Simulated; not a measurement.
# YbC4H12, r2SCAN: a self-consistent calculation at fixed positions

Program: an electronic-structure code (development build), plane waves with its own PAW datasets. The system is an isolated atom, molecule or cluster in a periodic box.

## Input

Lengths are in Å, energies in eV and positions fractional. Keys for the starting density, mixing and convergence are left out.

```yaml
crystal:
  lattice:
    - [12.991172, 0.0, 0.0]
    - [0.0, 12.94096, 0.0]
    - [0.0, 0.0, 13.117529]
  atoms:
    - { symbol: Yb, position: [0.520903628, 0.477378521, 0.522355595], spin: 1 }
    - { symbol: C, position: [0.590563875, 0.48952156, 0.33785184] }
    - { symbol: H, position: [0.675984327, 0.453923366, 0.337141853] }
    - { symbol: H, position: [0.545257371, 0.457403302, 0.28895518] }
    - { symbol: H, position: [0.610860774, 0.577544408, 0.317969766] }
    - { symbol: C, position: [0.3418172, 0.383084319, 0.509620106] }
    - { symbol: H, position: [0.350356596, 0.292897735, 0.480548159] }
    - { symbol: H, position: [0.312607969, 0.379268774, 0.584223004] }
    - { symbol: H, position: [0.291765672, 0.426780936, 0.462324379] }
    - { symbol: C, position: [0.484727564, 0.665879718, 0.605767958] }
    - { symbol: H, position: [0.556228413, 0.704157525, 0.605805084] }
    - { symbol: H, position: [0.433848633, 0.707102265, 0.542203216] }
    - { symbol: H, position: [0.451722493, 0.654928887, 0.662726882] }
    - { symbol: C, position: [0.645341309, 0.382905205, 0.63985197] }
    - { symbol: H, position: [0.708234328, 0.356772114, 0.595247823] }
    - { symbol: H, position: [0.656062318, 0.428619235, 0.71104482] }
    - { symbol: H, position: [0.598195267, 0.307906808, 0.665332457] }
kpoints:
  mp_grid: { grid: [1, 1, 1], shift: [0.0, 0.0, 0.0] }
magnetization:
  spin_polarized: true
scf:
  occupations: { method: fermi_dirac }
hamiltonian:
  pseudopotentials: { kind: paw }
  xc: r2scan
basis:
  ecutwfc: 500
```

## Result

- Free energy: -15000.0598 eV per cell, -882.3565 eV per atom (its zero depends on the PAW datasets)
- Energy extrapolated to zero smearing: -14999.9558 eV per cell
- Valence electrons: 52
- k-points at the start of the run: 1
- Spin: collinear
- Total spin moment of the cell: about 2.0 μB

Electrons near each atom are the smooth valence density's integral over a sphere (radii in Å: Yb 1.40, C 1.06, H 0.66). The spheres may overlap, only waves up to 11 Å⁻¹ are summed, and the values aren't ionic charges. The spin moments are the program's own, from other spheres that don't overlap.

| Atom | Electrons | Spin moment, μB |
|---|---|---|
| Yb 1 | 21.84 | 0.59 |
| C 2 | 4.25 | 0.04 |
| H 3 | 0.75 | 0.00 |
| H 4 | 1.04 | 0.00 |
| H 5 | 0.75 | 0.00 |
| C 6 | 4.25 | 0.05 |
| H 7 | 0.72 | 0.00 |
| H 8 | 0.92 | 0.00 |
| H 9 | 0.90 | 0.00 |
| C 10 | 4.47 | 0.05 |
| H 11 | 0.91 | 0.00 |
| H 12 | 0.76 | 0.00 |
| H 13 | 1.20 | 0.00 |
| C 14 | 4.23 | 0.05 |
| H 15 | 0.90 | 0.00 |
| H 16 | 0.83 | 0.00 |
| H 17 | 0.76 | 0.00 |

Long-wave Fourier components of the smooth valence density, as its integral over the cell times exp(-iG·r), in electrons:

| h k l | d, Å | Re | Im |
|---|---|---|---|
| 0 0 1 | 13.117 | -42.2 | 7.06 |
| 1 0 0 | 12.991 | -42.4 | 5.73 |
| 0 1 0 | 12.941 | -42.2 | -7.05 |
| 1 0 1 | 9.230 | 34.6 | -7.36 |
| 1 0 -1 | 9.230 | 35.6 | 3.91 |
| 0 1 1 | 9.212 | 35.2 | 2.83 |
| 0 1 -1 | 9.212 | 34.2 | 9.21 |
| 1 1 0 | 9.168 | 36.0 | -3.26 |
| 1 -1 0 | 9.168 | 34.2 | -8.68 |
| 1 1 1 | 7.515 | -28.3 | 5.29 |
| 1 1 -1 | 7.515 | -29.4 | -5.22 |
| 1 -1 1 | 7.515 | -31.3 | 5.04 |
| 1 -1 -1 | 7.515 | -28.8 | 5.32 |
| 0 0 2 | 6.559 | 22.9 | -12.8 |

This state isn't known to be the ground state.
